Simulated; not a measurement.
# NaBrS3, a composed functional: a self-consistent calculation at fixed positions

Program: an electronic-structure code (development build), plane waves with its own PAW datasets. The cell is a known structure type with other elements put in, at an estimated volume. It was generated, and needn't be a real material.

## Input

Lengths are in Å, energies in eV and positions fractional. Keys for the starting density, mixing and convergence are left out.

```yaml
crystal:
  lattice:
    - [3.28609, 1.897222, 2.974965]
    - [-3.28609, 1.897222, 2.974965]
    - [0.0, -3.794454, 2.974965]
  atoms:
    - { symbol: Na, position: [0.0, 0.0, 0.0] }
    - { symbol: Br, position: [0.483, 0.483, 0.483] }
    - { symbol: S, position: [0.544, 0.116, 0.544] }
    - { symbol: S, position: [0.544, 0.544, 0.116] }
    - { symbol: S, position: [0.116, 0.544, 0.544] }
kpoints:
  mp_grid: { grid: [2, 2, 2], shift: [0, 0, 0] }
magnetization:
  spin_polarized: false
scf:
  occupations: { method: cold, width: 0.014 }
hamiltonian:
  pseudopotentials: { kind: paw }
  xc: { exchange: pbe, correlation: pbe, exx: { coeff: 0.281 } }
basis:
  ecutwfc: 420
```

## Result

The hybrid ran on the mesh above. Its free energy and density were then corrected to a 4×4×4 mesh, by adding the change that a PBE run showed between the two meshes.

- Free energy: -6971.2641 eV per cell, -1394.2528 eV per atom (its zero depends on the PAW datasets)
- Valence electrons: 34
- k-points at the start of the run: 4
- Spin: not polarised

Electrons near each atom are the smooth valence density's integral over a sphere (radii in Å: Na 1.40, Br 1.40, S 1.32). The spheres may overlap, only waves up to 11 Å⁻¹ are summed, and the values aren't ionic charges.

| Atom | Electrons |
|---|---|
| Na 1 | 8.09 |
| Br 2 | 8.37 |
| S 3 | 6.02 |
| S 4 | 6.02 |
| S 5 | 6.02 |

Long-wave Fourier components of the smooth valence density, as its integral over the cell times exp(-iG·r), in electrons:

| h k l | d, Å | Re | Im |
|---|---|---|---|
| 0 1 0 | 4.799 | -2.10 | -1.07 |
| 0 0 1 | 4.799 | -2.10 | -1.07 |
| 1 0 0 | 4.799 | -2.10 | -1.07 |
| 0 1 1 | 3.512 | 9.55 | 4.72 |
| 1 1 0 | 3.512 | 9.55 | 4.72 |
| 1 0 1 | 3.512 | 9.55 | 4.72 |
| 1 -1 0 | 3.286 | 7.30 | 0.00 |
| 0 1 -1 | 3.286 | 7.30 | 0.00 |
| 1 0 -1 | 3.286 | 7.30 | 0.00 |
| 1 1 1 | 2.975 | 6.19 | -8.28 |
| 1 1 -1 | 2.711 | 9.57 | -2.80 |
| 1 -1 1 | 2.711 | 9.57 | -2.80 |
| 1 -1 -1 | 2.711 | 9.57 | 2.80 |
| 0 2 0 | 2.399 | 10.4 | -3.14 |

This state isn't known to be the ground state.
